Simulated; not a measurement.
# W, revPBE: a self-consistent calculation at fixed positions

Program: an electronic-structure code (development build), plane waves with its own PAW datasets. The cell matches entry 9006488 of the Crystallography Open Database, at 1.011 times its volume per atom.

## Input

Lengths are in Å, energies in eV and positions fractional. Keys for the starting density, mixing and convergence are left out.

```yaml
crystal:
  lattice:
    - [-1.59215973, 1.59215973, 1.59215973]
    - [1.59215973, -1.59215973, 1.59215973]
    - [1.59215973, 1.59215973, -1.59215973]
  atoms:
    - { symbol: W, position: [0.0, 0.0, 0.0] }
kpoints:
  mp_grid: { grid: [8, 8, 8], shift: [0.0, 0.0, 0.0] }
magnetization:
  spin_polarized: false
scf:
  occupations: { method: fermi_dirac }
  lower_state_search: "off"
hamiltonian:
  pseudopotentials: { kind: paw }
  xc: revpbe
basis:
  ecutwfc: 420
```

## Result

- Free energy: -10393.8884 eV per cell, -10393.8884 eV per atom (its zero depends on the PAW datasets)
- Energy extrapolated to zero smearing: -10393.8843 eV per cell
- Valence electrons: 14
- k-points at the start of the run: 29
- Spin: not polarised

Electrons near each atom are the smooth valence density's integral over a sphere (radii in Å: W 1.40). The spheres may overlap, only waves up to 11 Å⁻¹ are summed, and the values aren't ionic charges.

| Atom | Electrons |
|---|---|
| W 1 | 12.62 |

Long-wave Fourier components of the smooth valence density, as its integral over the cell times exp(-iG·r), in electrons:

| h k l | d, Å | Re | Im |
|---|---|---|---|
| 0 1 -1 | 2.252 | 4.83 | 0.00 |
| 1 0 0 | 2.252 | 4.83 | 0.00 |
| 0 0 1 | 2.252 | 4.83 | 0.00 |
| 0 1 0 | 2.252 | 4.83 | 0.00 |
| 1 0 -1 | 2.252 | 4.83 | 0.00 |
| 1 -1 0 | 2.252 | 4.83 | 0.00 |
| 1 1 -1 | 1.592 | 2.17 | 0.00 |
| 1 -1 1 | 1.592 | 2.17 | 0.00 |
| 1 -1 -1 | 1.592 | 2.17 | 0.00 |
| 0 1 1 | 1.300 | 1.04 | 0.00 |
| 0 1 -2 | 1.300 | 1.04 | 0.00 |
| 0 2 -1 | 1.300 | 1.04 | 0.00 |
| 1 0 1 | 1.300 | 1.04 | 0.00 |
| 1 1 0 | 1.300 | 1.04 | 0.00 |

This state isn't known to be the ground state.
